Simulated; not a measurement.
# HgAg2I4, PBE: a self-consistent calculation at fixed positions

Program: an electronic-structure code (development build), plane waves with its own PAW datasets. The cell is strained, with displaced atoms. It was generated, and needn't be a real material.

## Input

Lengths are in Å, energies in eV and positions fractional. Keys for the starting density, mixing and convergence are left out.

```yaml
crystal:
  lattice:
    - [6.594067, 0.019052, 0.063686]
    - [0.019052, 6.339697, -0.042884]
    - [0.063686, -0.042884, 6.424811]
  atoms:
    - { symbol: Hg, position: [0.052927, 0.079925, 0.961589] }
    - { symbol: Ag, position: [0.98064, 0.484578, 0.445976] }
    - { symbol: Ag, position: [0.485224, 0.960086, 0.500628] }
    - { symbol: I, position: [0.235658, 0.311353, 0.243287] }
    - { symbol: I, position: [0.311964, 0.733197, 0.741336] }
    - { symbol: I, position: [0.736557, 0.733554, 0.255893] }
    - { symbol: I, position: [0.75859, 0.207629, 0.766846] }
kpoints:
  mp_grid: { grid: [3, 3, 3], shift: [0.0, 0.0, 0.0] }
magnetization:
  spin_polarized: false
scf:
  occupations: { method: fermi_dirac }
  lower_state_search: "off"
hamiltonian:
  pseudopotentials: { kind: paw }
  xc: pbe
basis:
  ecutwfc: 420
```

## Result

- Free energy: -59045.9709 eV per cell, -8435.1387 eV per atom (its zero depends on the PAW datasets)
- Energy extrapolated to zero smearing: -59045.9705 eV per cell
- Valence electrons: 126
- k-points at the start of the run: 14
- Spin: not polarised

Electrons near each atom are the smooth valence density's integral over a sphere (radii in Å: Hg 1.40, Ag 1.40, I 1.40). The spheres may overlap, only waves up to 11 Å⁻¹ are summed, and the values aren't ionic charges.

| Atom | Electrons |
|---|---|
| Hg 1 | 18.64 |
| Ag 2 | 18.22 |
| Ag 3 | 18.17 |
| I 4 | 15.24 |
| I 5 | 15.17 |
| I 6 | 15.16 |
| I 7 | 15.18 |

Long-wave Fourier components of the smooth valence density, as its integral over the cell times exp(-iG·r), in electrons:

| h k l | d, Å | Re | Im |
|---|---|---|---|
| 1 0 0 | 6.593 | 12.0 | -4.14 |
| 0 0 1 | 6.423 | -15.3 | -1.53 |
| 0 1 0 | 6.339 | 10.3 | -4.28 |
| 1 0 1 | 4.647 | 17.1 | -10.5 |
| 1 1 0 | 4.584 | -19.4 | -20.2 |
| 1 0 -1 | 4.556 | 14.9 | 1.68 |
| 1 -1 0 | 4.556 | -14.6 | 21.1 |
| 0 1 -1 | 4.543 | 11.5 | -30.0 |
| 0 1 1 | 4.482 | 14.9 | 3.99 |
| 1 -1 1 | 3.757 | 36.3 | -35.4 |
| 1 1 1 | 3.738 | 40.5 | 51.1 |
| 1 1 -1 | 3.724 | 33.1 | -54.8 |
| 1 -1 -1 | 3.676 | 45.5 | 36.4 |
| 2 0 0 | 3.296 | -3.30 | 2.48 |

This state isn't known to be the ground state.
